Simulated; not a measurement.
# N4S4C4La2, PBE: a self-consistent calculation at fixed positions

Program: an electronic-structure code (development build), plane waves with its own PAW datasets. The cell is a known structure type with other elements put in, then strained and with its atoms displaced. It was generated, and needn't be a real material.

## Input

Lengths are in Å, energies in eV and positions fractional. Keys for the starting density, mixing and convergence are left out.

```yaml
crystal:
  lattice:
    - [4.930846, 3.334978, 0.045683]
    - [4.944997, -3.35595, -0.007099]
    - [0.194687, -0.065612, -8.283499]
  atoms:
    - { symbol: "N", position: [0.714392, 0.160401, 0.450333] }
    - { symbol: "N", position: [0.83642, 0.285579, 0.048975] }
    - { symbol: "N", position: [0.289549, 0.8303, 0.559422] }
    - { symbol: "N", position: [0.163435, 0.71473, 0.948226] }
    - { symbol: S, position: [0.247347, 0.343009, 0.321732] }
    - { symbol: S, position: [0.659576, 0.756426, 0.17087] }
    - { symbol: S, position: [0.761294, 0.649012, 0.668475] }
    - { symbol: S, position: [0.35708, 0.240438, 0.822178] }
    - { symbol: C, position: [0.518674, 0.23794, 0.399775] }
    - { symbol: C, position: [0.750132, 0.48024, 0.103798] }
    - { symbol: C, position: [0.480887, 0.757296, 0.600481] }
    - { symbol: C, position: [0.242075, 0.513354, 0.898987] }
    - { symbol: La, position: [0.100642, 0.898894, 0.253144] }
    - { symbol: La, position: [0.905172, 0.095544, 0.753017] }
kpoints:
  mp_grid: { grid: [3, 3, 2], shift: [0.0, 0.5, 0.0] }
magnetization:
  spin_polarized: false
scf:
  occupations: { method: fermi_dirac, width: 0.0171 }
  lower_state_search: "off"
hamiltonian:
  pseudopotentials: { kind: paw }
  xc: pbe
basis:
  ecutwfc: 420
```

## Result

- Free energy: -18651.7604 eV per cell, -1332.2686 eV per atom (its zero depends on the PAW datasets)
- Energy extrapolated to zero smearing: -18651.7575 eV per cell
- Valence electrons: 82
- k-points at the start of the run: 10
- Spin: not polarised

Electrons near each atom are the smooth valence density's integral over a sphere (radii in Å: N 1.02, S 1.32, C 1.06, La 1.40). The spheres may overlap, only waves up to 11 Å⁻¹ are summed, and the values aren't ionic charges.

| Atom | Electrons |
|---|---|
| N 1 | 5.38 |
| N 2 | 5.32 |
| N 3 | 5.50 |
| N 4 | 5.28 |
| S 5 | 5.68 |
| S 6 | 5.66 |
| S 7 | 5.65 |
| S 8 | 5.63 |
| C 9 | 4.92 |
| C 10 | 4.80 |
| C 11 | 5.09 |
| C 12 | 4.72 |
| La 13 | 8.11 |
| La 14 | 8.11 |

Long-wave Fourier components of the smooth valence density, as its integral over the cell times exp(-iG·r), in electrons:

| h k l | d, Å | Re | Im |
|---|---|---|---|
| 0 0 1 | 8.283 | -0.01 | 0.26 |
| 0 1 0 | 5.549 | 4.09 | 0.09 |
| 1 0 0 | 5.529 | 3.74 | 0.11 |
| 1 1 0 | 4.937 | 12.7 | 0.45 |
| 0 1 1 | 4.662 | -8.38 | -0.11 |
| 1 0 -1 | 4.603 | 8.58 | 0.05 |
| 1 0 1 | 4.594 | 8.58 | 0.06 |
| 0 1 -1 | 4.559 | -8.58 | -0.41 |
| 1 1 1 | 4.278 | 0.33 | 0.37 |
| 1 1 -1 | 4.205 | 0.11 | -0.33 |
| 0 0 2 | 4.142 | -4.50 | -0.30 |
| 0 1 2 | 3.358 | 7.63 | 0.69 |
| 1 -1 0 | 3.345 | -2.45 | -0.40 |
| 1 0 -2 | 3.318 | -17.6 | 0.46 |

This state isn't known to be the ground state.
